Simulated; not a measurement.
# Na4HgP2, BLYP: a self-consistent calculation at fixed positions

Program: an electronic-structure code (development build), plane waves with its own PAW datasets. The cell is a crystal's, with a point defect. It was generated, and needn't be a real material.

## Input

Lengths are in Å, energies in eV and positions fractional. Keys for the starting density, mixing and convergence are left out.

```yaml
crystal:
  lattice:
    - [5.035462, -0.156536, 0.063695]
    - [-2.653295, 4.435717, 0.009485]
    - [0.198261, -2.824126, 8.124955]
  atoms:
    - { symbol: Na, position: [0.199676, 0.416045, 0.620412] }
    - { symbol: Na, position: [0.805339, 0.597404, 0.380764] }
    - { symbol: Hg, position: [0.009426, 0.01085, 0.006031] }
    - { symbol: P, position: [0.091066, 0.185472, 0.276237] }
    - { symbol: Na, position: [0.907881, 0.797553, 0.731986] }
    - { symbol: Na, position: [0.39089, 0.790518, 0.203033] }
    - { symbol: P, position: [0.589452, 0.167067, 0.806126] }
kpoints:
  mp_grid: { grid: [4, 4, 3], shift: [0.5, 0.0, 0.0] }
magnetization:
  spin_polarized: false
scf:
  occupations: { method: fermi_dirac }
  lower_state_search: "off"
hamiltonian:
  pseudopotentials: { kind: paw }
  xc: blyp
basis:
  ecutwfc: 420
```

## Result

- Free energy: -21317.5575 eV per cell, -3045.3654 eV per atom (its zero depends on the PAW datasets)
- Energy extrapolated to zero smearing: -21317.5521 eV per cell
- Valence electrons: 66
- k-points at the start of the run: 24
- Spin: not polarised

Electrons near each atom are the smooth valence density's integral over a sphere (radii in Å: Na 1.40, Hg 1.40, P 1.39). The spheres may overlap, only waves up to 11 Å⁻¹ are summed, and the values aren't ionic charges.

| Atom | Electrons |
|---|---|
| Na 1 | 8.26 |
| Na 2 | 8.26 |
| Hg 3 | 18.77 |
| P 4 | 4.70 |
| Na 5 | 8.68 |
| Na 6 | 8.26 |
| P 7 | 4.14 |

Long-wave Fourier components of the smooth valence density, as its integral over the cell times exp(-iG·r), in electrons:

| h k l | d, Å | Re | Im |
|---|---|---|---|
| 0 0 1 | 8.149 | 8.63 | -0.55 |
| 1 -1 0 | 4.392 | 18.8 | 0.21 |
| 0 1 -1 | 4.268 | 20.3 | -0.40 |
| 1 -1 1 | 4.221 | 11.4 | 6.41 |
| 1 0 0 | 4.200 | 20.7 | -1.66 |
| 0 1 0 | 4.125 | 9.71 | 8.18 |
| 0 0 2 | 4.075 | -2.48 | -3.82 |
| 1 0 -1 | 3.965 | 9.99 | -7.83 |
| 1 -1 -1 | 3.588 | 6.79 | -4.77 |
| 1 0 1 | 3.538 | 5.84 | 4.57 |
| 0 1 -2 | 3.510 | 8.12 | -8.26 |
| 1 -1 2 | 3.323 | 27.7 | 1.27 |
| 0 1 1 | 3.284 | 26.8 | -0.53 |
| 1 0 -2 | 3.152 | 26.4 | -0.94 |

This state isn't known to be the ground state.
